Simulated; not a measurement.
# Ti2As2Mg2, ωPBEh: a self-consistent calculation at fixed positions

Program: an electronic-structure code (development build), plane waves with its own PAW datasets. The cell is a known structure type with other elements put in, then strained and with its atoms displaced. It was generated, and needn't be a real material.

## Input

Lengths are in Å, energies in eV and positions fractional. Keys for the starting density, mixing and convergence are left out.

```yaml
crystal:
  lattice:
    - [3.948335, 0.00738, 0.011877]
    - [0.00738, 3.942316, 0.011553]
    - [0.018705, 0.018194, 6.20627]
  atoms:
    - { symbol: Ti, position: [0.00182, 0.974691, 0.98631] }
    - { symbol: Ti, position: [0.514955, 0.47986, 0.992887] }
    - { symbol: As, position: [0.495781, 0.972534, 0.67345] }
    - { symbol: As, position: [0.008722, 0.467541, 0.334756] }
    - { symbol: Mg, position: [0.530441, 0.970034, 0.259089] }
    - { symbol: Mg, position: [0.043057, 0.508429, 0.756095] }
kpoints:
  mp_grid: { grid: [3, 3, 2], shift: [0, 0, 0] }
magnetization:
  spin_polarized: false
scf:
  occupations: { method: fermi_dirac, width: 0.0104 }
hamiltonian:
  pseudopotentials: { kind: paw }
  xc: wpbeh
basis:
  ecutwfc: 420
```

## Result

The hybrid ran on the mesh above. Its free energy and density were then corrected to a 5×5×3 mesh, by adding the change that a PBE run showed between the two meshes.

- Free energy: -18563.1237 eV per cell, -3093.8540 eV per atom (its zero depends on the PAW datasets)
- Valence electrons: 74
- k-points at the start of the run: 10
- Spin: not polarised

Electrons near each atom are the smooth valence density's integral over a sphere (radii in Å: Ti 1.40, As 1.40, Mg 1.40). The spheres may overlap, only waves up to 11 Å⁻¹ are summed, and the values aren't ionic charges.

| Atom | Electrons |
|---|---|
| Ti 1 | 11.20 |
| Ti 2 | 11.19 |
| As 3 | 14.23 |
| As 4 | 14.12 |
| Mg 5 | 9.44 |
| Mg 6 | 9.66 |

Long-wave Fourier components of the smooth valence density, as its integral over the cell times exp(-iG·r), in electrons:

| h k l | d, Å | Re | Im |
|---|---|---|---|
| 0 0 1 | 6.206 | 7.72 | 1.71 |
| 1 0 0 | 3.948 | -0.12 | -0.83 |
| 0 1 0 | 3.942 | -0.10 | 1.85 |
| 1 0 1 | 3.340 | 3.38 | -3.06 |
| 0 1 1 | 3.337 | -2.92 | 4.52 |
| 1 0 -1 | 3.322 | -2.89 | 4.89 |
| 0 1 -1 | 3.319 | 2.25 | -3.58 |
| 0 0 2 | 3.103 | -10.3 | 3.94 |
| 1 1 0 | 2.795 | -18.8 | 0.10 |
| 1 -1 0 | 2.784 | -18.5 | 5.24 |
| 1 1 1 | 2.557 | 19.4 | 3.72 |
| 1 -1 1 | 2.541 | 22.7 | -4.16 |
| 1 -1 -1 | 2.540 | 18.7 | -4.33 |
| 1 1 -1 | 2.540 | 22.7 | 1.69 |

This state isn't known to be the ground state.
